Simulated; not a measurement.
# Ba2CuWO6, PBE: a self-consistent calculation at fixed positions

Program: an electronic-structure code (development build), plane waves with its own PAW datasets. The cell is strained, with displaced atoms. It was generated, and needn't be a real material.

## Input

Lengths are in Å, energies in eV and positions fractional. Keys for the starting density, mixing and convergence are left out.

```yaml
crystal:
  lattice:
    - [0.03996, 5.494646, -0.072703]
    - [5.483861, 0.03996, -0.042725]
    - [2.795068, 2.823725, -4.281653]
  atoms:
    - { symbol: Ba, position: [0.698564, 0.229417, 0.540375] }
    - { symbol: Ba, position: [0.277642, 0.713535, 0.504409] }
    - { symbol: Cu, position: [0.025739, 0.003371, 0.012651] }
    - { symbol: W, position: [0.515713, 0.512472, 0.984644] }
    - { symbol: O, position: [0.218424, 0.3006, 0.989184] }
    - { symbol: O, position: [0.284858, 0.773559, 0.995767] }
    - { symbol: O, position: [0.749141, 0.703785, 0.021139] }
    - { symbol: O, position: [0.714794, 0.233578, 0.031398] }
    - { symbol: O, position: [0.274447, 0.282514, 0.455279] }
    - { symbol: O, position: [0.670033, 0.726996, 0.584477] }
kpoints:
  mp_grid: { grid: [4, 4, 4], shift: [0.0, 0.0, 0.0] }
magnetization:
  spin_polarized: false
scf:
  occupations: { method: fermi_dirac }
  lower_state_search: "off"
hamiltonian:
  pseudopotentials: { kind: paw }
  xc: pbe
basis:
  ecutwfc: 420
```

## Result

- Free energy: -32318.6915 eV per cell, -3231.8691 eV per atom (its zero depends on the PAW datasets)
- Energy extrapolated to zero smearing: -32318.6324 eV per cell
- Valence electrons: 89
- k-points at the start of the run: 36
- Spin: not polarised

Electrons near each atom are the smooth valence density's integral over a sphere (radii in Å: Ba 1.40, Cu 1.40, W 1.40, O 0.95). The spheres may overlap, only waves up to 11 Å⁻¹ are summed, and the values aren't ionic charges.

| Atom | Electrons |
|---|---|
| Ba 1 | 7.48 |
| Ba 2 | 7.52 |
| Cu 3 | 18.95 |
| W 4 | 14.25 |
| O 5 | 5.76 |
| O 6 | 5.81 |
| O 7 | 5.79 |
| O 8 | 5.76 |
| O 9 | 5.73 |
| O 10 | 5.93 |

Long-wave Fourier components of the smooth valence density, as its integral over the cell times exp(-iG·r), in electrons:

| h k l | d, Å | Re | Im |
|---|---|---|---|
| 1 0 1 | 4.661 | 7.80 | -3.77 |
| 0 1 1 | 4.631 | 3.95 | -1.23 |
| 0 1 0 | 4.567 | 2.25 | 0.30 |
| 1 0 0 | 4.550 | -1.27 | -2.56 |
| 0 0 1 | 4.222 | 26.0 | 1.15 |
| 1 1 1 | 3.908 | 24.2 | -7.47 |
| 1 -1 0 | 3.853 | 24.1 | 1.51 |
| 1 1 2 | 2.912 | 18.2 | -5.88 |
| 1 -1 1 | 2.857 | 16.9 | -3.57 |
| 1 -1 -1 | 2.835 | 19.1 | -3.56 |
| 1 1 0 | 2.827 | 18.4 | -4.29 |
| 2 0 1 | 2.746 | 16.6 | -4.99 |
| 0 2 1 | 2.741 | 18.4 | -0.90 |
| 1 0 2 | 2.532 | 12.8 | -4.97 |

This state isn't known to be the ground state.
